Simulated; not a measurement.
# CsNb, HSE06: a self-consistent calculation at fixed positions

Program: an electronic-structure code (development build), plane waves with its own PAW datasets. The cell is a known structure type with other elements put in, at an estimated volume. It was generated, and needn't be a real material.

## Input

Lengths are in Å, energies in eV and positions fractional. Keys for the starting density, mixing and convergence are left out.

```yaml
crystal:
  lattice:
    - [4.01670338, 0.0, 0.0]
    - [0.0, 4.01670338, 0.0]
    - [0.0, 0.0, 4.01670338]
  atoms:
    - { symbol: Cs, position: [0.0, 0.0, 0.0] }
    - { symbol: Nb, position: [0.5, 0.5, 0.5], spin: 1.0 }
kpoints:
  mp_grid: { grid: [5, 5, 5], shift: [0, 0, 0] }
magnetization:
  spin_polarized: true
scf:
  occupations: { method: fermi_dirac }
hamiltonian:
  pseudopotentials: { kind: paw }
  xc: hse06
basis:
  ecutwfc: 420
```

## Result

- Free energy: -10225.1491 eV per cell, -5112.5745 eV per atom (its zero depends on the PAW datasets)
- Energy extrapolated to zero smearing: -10225.1213 eV per cell
- Valence electrons: 22
- k-points at the start of the run: 10
- Spin: collinear
- Total spin moment of the cell: about 5.0 μB

Electrons near each atom are the smooth valence density's integral over a sphere (radii in Å: Cs 1.40, Nb 1.40). The spheres may overlap, only waves up to 11 Å⁻¹ are summed, and the values aren't ionic charges. The spin moments are the program's own, from other spheres that don't overlap.

| Atom | Electrons | Spin moment, μB |
|---|---|---|
| Cs 1 | 6.76 | 0.34 |
| Nb 2 | 11.18 | 3.41 |

Long-wave Fourier components of the smooth valence density, as its integral over the cell times exp(-iG·r), in electrons:

| h k l | d, Å | Re | Im |
|---|---|---|---|
| 0 0 1 | 4.017 | -4.17 | 0.00 |
| 0 1 0 | 4.017 | -4.17 | 0.00 |
| 1 0 0 | 4.017 | -4.17 | 0.00 |
| 0 1 1 | 2.840 | 9.02 | 0.00 |
| 0 1 -1 | 2.840 | 9.02 | 0.00 |
| 1 0 1 | 2.840 | 9.02 | 0.00 |
| 1 0 -1 | 2.840 | 9.02 | 0.00 |
| 1 1 0 | 2.840 | 9.02 | 0.00 |
| 1 -1 0 | 2.840 | 9.02 | 0.00 |
| 1 1 1 | 2.319 | -3.48 | 0.00 |
| 1 1 -1 | 2.319 | -3.48 | 0.00 |
| 1 -1 1 | 2.319 | -3.48 | 0.00 |
| 1 -1 -1 | 2.319 | -3.48 | 0.00 |
| 0 0 2 | 2.008 | 4.41 | 0.00 |

This state isn't known to be the ground state.
